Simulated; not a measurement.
# H4InYb, PBE: a self-consistent calculation at fixed positions

Program: an electronic-structure code (development build), plane waves with its own PAW datasets. The cell is a known structure type with other elements put in, at an estimated volume. It was generated, and needn't be a real material.

## Input

Lengths are in Å, energies in eV and positions fractional. Keys for the starting density, mixing and convergence are left out.

```yaml
crystal:
  lattice:
    - [0.0, 3.168326, 3.168326]
    - [3.168326, 0.0, 3.168326]
    - [3.168326, 3.168326, 0.0]
  atoms:
    - { symbol: H, position: [0.6254, 0.6254, 0.6254] }
    - { symbol: H, position: [0.1238, 0.6254, 0.6254] }
    - { symbol: H, position: [0.6254, 0.6254, 0.1238] }
    - { symbol: H, position: [0.6254, 0.1238, 0.6254] }
    - { symbol: In, position: [0.0, 0.0, 0.0] }
    - { symbol: Yb, position: [0.25, 0.25, 0.25] }
kpoints:
  mp_grid: { grid: [5, 5, 5], shift: [0.0, 0.0, 0.0] }
magnetization:
  spin_polarized: false
scf:
  occupations: { method: fermi_dirac }
  lower_state_search: "off"
hamiltonian:
  pseudopotentials: { kind: paw }
  xc: pbe
basis:
  ecutwfc: 420
```

## Result

- Free energy: -19452.9950 eV per cell, -3242.1658 eV per atom (its zero depends on the PAW datasets)
- Energy extrapolated to zero smearing: -19452.9640 eV per cell
- Valence electrons: 41
- k-points at the start of the run: 10
- Spin: not polarised

Electrons near each atom are the smooth valence density's integral over a sphere (radii in Å: H 0.66, In 1.40, Yb 1.40). The spheres may overlap, only waves up to 11 Å⁻¹ are summed, and the values aren't ionic charges.

| Atom | Electrons |
|---|---|
| H 1 | 0.54 |
| H 2 | 0.54 |
| H 3 | 0.54 |
| H 4 | 0.54 |
| In 5 | 11.61 |
| Yb 6 | 22.21 |

Long-wave Fourier components of the smooth valence density, as its integral over the cell times exp(-iG·r), in electrons:

| h k l | d, Å | Re | Im |
|---|---|---|---|
| 0 0 1 | 3.659 | 7.64 | -17.1 |
| 0 1 0 | 3.659 | 7.64 | -17.1 |
| 1 0 0 | 3.659 | 7.64 | -17.1 |
| 1 1 1 | 3.659 | 7.64 | 17.1 |
| 0 1 1 | 3.168 | -9.05 | 0.00 |
| 1 0 1 | 3.168 | -9.05 | 0.00 |
| 1 1 0 | 3.168 | -9.05 | 0.00 |
| 0 1 -1 | 2.240 | 18.8 | 0.00 |
| 1 0 -1 | 2.240 | 18.8 | 0.00 |
| 1 1 2 | 2.240 | 18.8 | 0.00 |
| 1 -1 0 | 2.240 | 18.8 | 0.00 |
| 1 2 1 | 2.240 | 18.8 | 0.00 |
| 2 1 1 | 2.240 | 18.8 | 0.00 |
| 0 1 2 | 1.911 | 4.91 | 11.8 |

This state isn't known to be the ground state.
